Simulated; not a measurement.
# PdN2F6, a composed functional: a self-consistent calculation at fixed positions

Program: an electronic-structure code (development build), plane waves with its own PAW datasets. The cell is a known structure type with other elements put in, then strained and with its atoms displaced. It was generated, and needn't be a real material.

## Input

Lengths are in Å, energies in eV and positions fractional. Keys for the starting density, mixing and convergence are left out.

```yaml
crystal:
  lattice:
    - [2.804475, 5.135753, 0.028213]
    - [-2.989546, 5.242603, 0.094181]
    - [-0.051327, 0.05498, 4.634352]
  atoms:
    - { symbol: Pd, position: [0.008884, 0.02095, 0.955891] }
    - { symbol: "N", position: [0.662957, 0.675367, 0.727661] }
    - { symbol: "N", position: [0.29854, 0.327334, 0.30333] }
    - { symbol: F, position: [0.284953, 0.859136, 0.218708] }
    - { symbol: F, position: [0.857676, 0.296689, 0.217988] }
    - { symbol: F, position: [0.842621, 0.863505, 0.272099] }
    - { symbol: F, position: [0.155117, 0.158592, 0.800675] }
    - { symbol: F, position: [0.120815, 0.702851, 0.78219] }
    - { symbol: F, position: [0.713144, 0.146376, 0.734632] }
kpoints:
  mp_grid: { grid: [4, 4, 4], shift: [0.5, 0.0, 0.5] }
magnetization:
  spin_polarized: false
scf:
  occupations: { method: fermi_dirac }
  lower_state_search: "off"
hamiltonian:
  pseudopotentials: { kind: paw }
  xc:
    exchange: { pbe: { weight: 1.0, kappa: 1.07, mu: 0.262 } }
    correlation: lyp
basis:
  ecutwfc: 420
```

## Result

- Free energy: -12644.3852 eV per cell, -1404.9317 eV per atom (its zero depends on the PAW datasets)
- Energy extrapolated to zero smearing: -12644.0647 eV per cell
- Valence electrons: 70
- k-points at the start of the run: 32
- Spin: not polarised

Electrons near each atom are the smooth valence density's integral over a sphere (radii in Å: Pd 1.40, N 1.02, F 0.96). The spheres may overlap, only waves up to 11 Å⁻¹ are summed, and the values aren't ionic charges.

| Atom | Electrons |
|---|---|
| Pd 1 | 19.13 |
| N 2 | 3.88 |
| N 3 | 3.87 |
| F 4 | 6.66 |
| F 5 | 6.60 |
| F 6 | 6.50 |
| F 7 | 6.86 |
| F 8 | 6.61 |
| F 9 | 6.68 |

Long-wave Fourier components of the smooth valence density, as its integral over the cell times exp(-iG·r), in electrons:

| h k l | d, Å | Re | Im |
|---|---|---|---|
| 1 1 0 | 5.186 | 19.8 | -2.63 |
| 0 1 0 | 5.135 | 22.8 | -2.50 |
| 1 0 0 | 4.980 | 24.1 | -0.53 |
| 0 0 1 | 4.633 | 16.1 | 3.81 |
| 1 1 1 | 3.495 | 11.4 | -3.56 |
| 0 1 1 | 3.493 | 14.4 | 0.62 |
| 1 1 -1 | 3.416 | 16.0 | -8.93 |
| 1 0 -1 | 3.405 | 13.5 | -6.63 |
| 0 1 -1 | 3.388 | 10.7 | -4.15 |
| 1 0 1 | 3.379 | 15.0 | -0.74 |
| 1 2 0 | 3.016 | 6.72 | -2.65 |
| 2 1 0 | 2.922 | 6.71 | 0.69 |
| 1 -1 0 | 2.895 | 8.09 | 1.54 |
| 2 2 0 | 2.593 | -6.40 | -3.53 |

This state isn't known to be the ground state.
